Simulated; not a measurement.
# O6La2V2, r2SCAN: a self-consistent calculation at fixed positions

Program: an electronic-structure code (development build), plane waves with its own PAW datasets. The cell matches entry 4124856 of the Crystallography Open Database, at 0.966 times its volume per atom.

## Input

Lengths are in Å, energies in eV and positions fractional. Keys for the starting density, mixing and convergence are left out.

```yaml
crystal:
  lattice:
    - [3.86471501, 0.0, 0.0]
    - [0.0, 3.86471501, 0.0]
    - [0.0, 0.0, 7.72943003]
  atoms:
    - { symbol: O, position: [0.5, 0.5, 0.0] }
    - { symbol: O, position: [0.5, 0.5, 0.5] }
    - { symbol: O, position: [0.0, 0.5, 0.25] }
    - { symbol: O, position: [0.0, 0.5, 0.75] }
    - { symbol: O, position: [0.5, 0.0, 0.25] }
    - { symbol: O, position: [0.5, 0.0, 0.75] }
    - { symbol: La, position: [0.0, 0.0, 0.0] }
    - { symbol: La, position: [0.0, 0.0, 0.5] }
    - { symbol: V, position: [0.5, 0.5, 0.25], spin: 2.0 }
    - { symbol: V, position: [0.5, 0.5, 0.75], spin: -2.0 }
kpoints:
  mp_grid: { grid: [5, 5, 3], shift: [0.5, 0.5, 0.0] }
magnetization:
  spin_polarized: true
scf:
  occupations: { method: fermi_dirac }
hamiltonian:
  pseudopotentials: { kind: paw }
  xc: r2scan
basis:
  ecutwfc: 500
```

## Result

- Free energy: -21791.7570 eV per cell, -2179.1757 eV per atom (its zero depends on the PAW datasets)
- Energy extrapolated to zero smearing: -21791.6856 eV per cell
- Valence electrons: 84
- k-points at the start of the run: 12
- Spin: collinear
- Total spin moment of the cell: about 0.0 μB

Electrons near each atom are the smooth valence density's integral over a sphere (radii in Å: O 0.95, La 1.40, V 1.40). The spheres may overlap, only waves up to 11 Å⁻¹ are summed, and the values aren't ionic charges. The spin moments are the program's own, from other spheres that don't overlap.

| Atom | Electrons | Spin moment, μB |
|---|---|---|
| O 1 | 5.80 | 0.00 |
| O 2 | 5.80 | 0.00 |
| O 3 | 5.80 | -0.01 |
| O 4 | 5.80 | 0.01 |
| O 5 | 5.80 | -0.01 |
| O 6 | 5.80 | 0.01 |
| La 7 | 8.11 | 0.00 |
| La 8 | 8.11 | 0.00 |
| V 9 | 13.55 | 1.33 |
| V 10 | 13.55 | -1.33 |

Long-wave Fourier components of the smooth valence density, as the integral over the cell of the density times exp(-iG·r), in electrons:

| h k l | d, Å | Re | Im |
|---|---|---|---|
| 0 0 2 | 3.865 | -18.2 | 0.00 |
| 0 1 0 | 3.865 | -18.2 | 0.00 |
| 1 0 0 | 3.865 | -18.2 | 0.00 |
| 0 1 2 | 2.733 | 13.7 | 0.00 |
| 0 1 -2 | 2.733 | 13.7 | 0.00 |
| 1 0 2 | 2.733 | 13.7 | 0.00 |
| 1 0 -2 | 2.733 | 13.7 | 0.00 |
| 1 1 0 | 2.733 | 13.7 | 0.00 |
| 1 -1 0 | 2.733 | 13.7 | 0.00 |
| 1 1 2 | 2.231 | 12.4 | 0.00 |
| 1 1 -2 | 2.231 | 12.4 | 0.00 |
| 1 -1 2 | 2.231 | 12.4 | 0.00 |
| 1 -1 -2 | 2.231 | 12.4 | 0.00 |
| 0 0 4 | 1.932 | 30.7 | 0.00 |

This state isn't known to be the ground state.
